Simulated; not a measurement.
# NaF6, PBE: a self-consistent calculation at fixed positions

Program: an electronic-structure code (development build), plane waves with its own PAW datasets. The system is an isolated atom, molecule or cluster in a periodic box.

## Input

Lengths are in Å, energies in eV and positions fractional. Keys for the starting density, mixing and convergence are left out.

```yaml
crystal:
  lattice:
    - [16.204817, 0.0, 0.0]
    - [0.0, 16.204817, 0.0]
    - [0.0, 0.0, 16.204817]
  atoms:
    - { symbol: Na, position: [0.5, 0.5, 0.5] }
    - { symbol: F, position: [0.637027964, 0.5, 0.5] }
    - { symbol: F, position: [0.5, 0.637027964, 0.5] }
    - { symbol: F, position: [0.362972036, 0.5, 0.5] }
    - { symbol: F, position: [0.5, 0.362972036, 0.5] }
    - { symbol: F, position: [0.5, 0.5, 0.637027964] }
    - { symbol: F, position: [0.5, 0.5, 0.362972036] }
kpoints:
  mp_grid: { grid: [1, 1, 1], shift: [0.0, 0.0, 0.0] }
magnetization:
  spin_polarized: false
scf:
  occupations: { method: fermi_dirac }
  lower_state_search: "off"
hamiltonian:
  pseudopotentials: { kind: paw }
  xc: pbe
total_charge: -1
basis:
  ecutwfc: 420
```

## Result

- Free energy: -6327.5621 eV per cell, -903.9374 eV per atom (its zero depends on the PAW datasets)
- Energy extrapolated to zero smearing: -6327.0671 eV per cell
- Valence electrons: 52
- k-points at the start of the run: 1
- Spin: not polarised

Electrons near each atom are the smooth valence density's integral over a sphere (radii in Å: Na 1.40, F 0.96). The spheres may overlap, only waves up to 11 Å⁻¹ are summed, and the values aren't ionic charges.

| Atom | Electrons |
|---|---|
| Na 1 | 8.55 |
| F 2 | 6.40 |
| F 3 | 6.40 |
| F 4 | 6.40 |
| F 5 | 6.40 |
| F 6 | 6.40 |
| F 7 | 6.40 |

Long-wave Fourier components of the smooth valence density, as its integral over the cell times exp(-iG·r), in electrons:

| h k l | d, Å | Re | Im |
|---|---|---|---|
| 0 0 1 | 16.205 | -46.4 | 0.00 |
| 0 1 0 | 16.205 | -46.4 | 0.00 |
| 1 0 0 | 16.205 | -46.4 | 0.00 |
| 0 1 1 | 11.459 | 41.0 | 0.00 |
| 0 1 -1 | 11.459 | 41.0 | 0.00 |
| 1 0 1 | 11.459 | 41.0 | 0.00 |
| 1 0 -1 | 11.459 | 41.0 | 0.00 |
| 1 1 0 | 11.459 | 41.0 | 0.00 |
| 1 -1 0 | 11.459 | 41.0 | 0.00 |
| 1 1 1 | 9.356 | -35.6 | 0.00 |
| 1 1 -1 | 9.356 | -35.6 | 0.00 |
| 1 -1 1 | 9.356 | -35.6 | 0.00 |
| 1 -1 -1 | 9.356 | -35.6 | 0.00 |
| 0 0 2 | 8.102 | 33.8 | 0.00 |

This state isn't known to be the ground state.
